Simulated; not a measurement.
# La4O4I4, a composed functional: a self-consistent calculation at fixed positions

Program: an electronic-structure code (development build), plane waves with its own PAW datasets. The cell is a slab in vacuum. It was generated, and needn't be a real material.

## Input

Lengths are in Å, energies in eV and positions fractional. Keys for the starting density, mixing and convergence are left out.

```yaml
crystal:
  lattice:
    - [8.772387, 0.0, 0.0]
    - [0.053093, 4.199738, 0.0]
    - [0.0, 0.0, 15.566622]
  atoms:
    - { symbol: La, position: [0.110473, 0.993846, 0.07068] }
    - { symbol: La, position: [0.18637, 0.970926, 0.335054] }
    - { symbol: La, position: [0.864213, 0.496449, 0.199281] }
    - { symbol: La, position: [0.904439, 0.48142, 0.466275] }
    - { symbol: O, position: [0.002193, 0.964306, 0.206686] }
    - { symbol: O, position: [0.04422, 0.912444, 0.44895] }
    - { symbol: O, position: [0.001806, 0.477633, 0.07723] }
    - { symbol: O, position: [0.058161, 0.474959, 0.346617] }
    - { symbol: I, position: [0.639749, 0.986706, 0.073706] }
    - { symbol: I, position: [0.682712, 0.995462, 0.33317] }
    - { symbol: I, position: [0.336719, 0.454081, 0.208468] }
    - { symbol: I, position: [0.37353, 0.479483, 0.480274] }
kpoints:
  mp_grid: { grid: [2, 4, 1], shift: [0.5, 0.5, 0.0] }
magnetization:
  spin_polarized: false
scf:
  occupations: { method: fermi_dirac, width: 0.1109 }
  lower_state_search: "off"
hamiltonian:
  pseudopotentials: { kind: paw }
  xc: { exchange: { rpbe: 0.82, pbe: 0.18 }, correlation: pbe }
basis:
  ecutwfc: 420
```

## Result

- Free energy: -57407.8547 eV per cell, -4783.9879 eV per atom (its zero depends on the PAW datasets)
- Energy extrapolated to zero smearing: -57407.8538 eV per cell
- Valence electrons: 136
- k-points at the start of the run: 4
- Spin: not polarised

Electrons near each atom are the smooth valence density's integral over a sphere (radii in Å: La 1.40, O 0.95, I 1.40). The spheres may overlap, only waves up to 11 Å⁻¹ are summed, and the values aren't ionic charges.

| Atom | Electrons |
|---|---|
| La 1 | 8.28 |
| La 2 | 8.33 |
| La 3 | 8.25 |
| La 4 | 8.26 |
| O 5 | 5.67 |
| O 6 | 5.68 |
| O 7 | 5.70 |
| O 8 | 5.67 |
| I 9 | 15.12 |
| I 10 | 15.15 |
| I 11 | 15.19 |
| I 12 | 15.12 |

Long-wave Fourier components of the smooth valence density, as its integral over the cell times exp(-iG·r), in electrons:

| h k l | d, Å | Re | Im |
|---|---|---|---|
| 0 0 1 | 15.567 | -10.8 | -81.1 |
| 1 0 0 | 8.772 | 11.5 | -4.43 |
| 0 0 2 | 7.783 | 6.47 | -2.55 |
| 1 0 1 | 7.642 | -0.61 | 1.68 |
| 1 0 -1 | 7.642 | 1.40 | 19.6 |
| 1 0 2 | 5.822 | -0.68 | 1.82 |
| 1 0 -2 | 5.822 | -1.73 | -1.89 |
| 0 0 3 | 5.189 | -10.6 | -24.6 |
| 1 0 3 | 4.466 | 9.01 | 9.53 |
| 1 0 -3 | 4.466 | -7.01 | 22.2 |
| 2 0 0 | 4.386 | 0.31 | -3.36 |
| 2 0 1 | 4.221 | -3.67 | -13.3 |
| 2 0 -1 | 4.221 | 5.95 | -24.2 |
| 0 1 0 | 4.200 | -0.30 | -0.95 |

This state isn't known to be the ground state.
